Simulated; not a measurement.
# Te2F6, r2SCAN: a self-consistent calculation at fixed positions

Program: an electronic-structure code (development build), plane waves with its own PAW datasets. The cell is a known structure type with other elements put in, then strained and with its atoms displaced. It was generated, and needn't be a real material.

## Input

Lengths are in Å, energies in eV and positions fractional. Keys for the starting density, mixing and convergence are left out.

```yaml
crystal:
  lattice:
    - [5.111275, 0.030095, -0.006671]
    - [-2.529575, 4.487792, -0.032258]
    - [-2.553265, 1.44699, 4.942789]
  atoms:
    - { symbol: Te, position: [0.975495, 0.009454, 0.984579] }
    - { symbol: Te, position: [0.517256, 0.50806, 0.500017] }
    - { symbol: F, position: [0.902741, 0.772515, 0.741252] }
    - { symbol: F, position: [0.253159, 0.41105, 0.73641] }
    - { symbol: F, position: [0.604426, 0.095413, 0.753143] }
    - { symbol: F, position: [0.081554, 0.262018, 0.245635] }
    - { symbol: F, position: [0.765944, 0.580597, 0.281431] }
    - { symbol: F, position: [0.393572, 0.895402, 0.254112] }
kpoints:
  mp_grid: { grid: [4, 4, 4], shift: [0.5, 0.0, 0.0] }
magnetization:
  spin_polarized: false
scf:
  occupations: { method: fermi_dirac }
  lower_state_search: "off"
hamiltonian:
  pseudopotentials: { kind: paw }
  xc: r2scan
basis:
  ecutwfc: 500
```

## Result

- Free energy: -18840.8755 eV per cell, -2355.1094 eV per atom (its zero depends on the PAW datasets)
- Energy extrapolated to zero smearing: -18840.8142 eV per cell
- Valence electrons: 74
- k-points at the start of the run: 32
- Spin: not polarised

Electrons near each atom are the smooth valence density's integral over a sphere (radii in Å: Te 1.40, F 0.96). The spheres may overlap, only waves up to 11 Å⁻¹ are summed, and the values aren't ionic charges.

| Atom | Electrons |
|---|---|
| Te 1 | 14.31 |
| Te 2 | 14.27 |
| F 3 | 6.79 |
| F 4 | 6.76 |
| F 5 | 6.83 |
| F 6 | 6.74 |
| F 7 | 6.78 |
| F 8 | 6.74 |

Long-wave Fourier components of the smooth valence density, as its integral over the cell times exp(-iG·r), in electrons:

| h k l | d, Å | Re | Im |
|---|---|---|---|
| 0 0 1 | 4.951 | -2.01 | 1.20 |
| 0 1 0 | 4.327 | -0.26 | -0.16 |
| 1 0 0 | 4.266 | 1.17 | 3.37 |
| 1 -1 -1 | 4.232 | 0.19 | 0.46 |
| 1 0 -1 | 3.845 | 23.5 | -0.22 |
| 0 1 1 | 3.823 | 24.3 | 0.43 |
| 1 -1 0 | 3.809 | 21.9 | 2.53 |
| 0 1 -1 | 2.887 | 18.1 | -3.99 |
| 1 0 1 | 2.842 | 15.6 | -0.41 |
| 1 -1 -2 | 2.836 | 15.2 | -0.70 |
| 1 1 0 | 2.601 | 2.83 | -0.14 |
| 1 -2 -1 | 2.575 | 0.98 | 0.41 |
| 2 -1 -1 | 2.555 | -0.35 | 0.61 |
| 1 0 -2 | 2.485 | 1.60 | 1.33 |

This state isn't known to be the ground state.
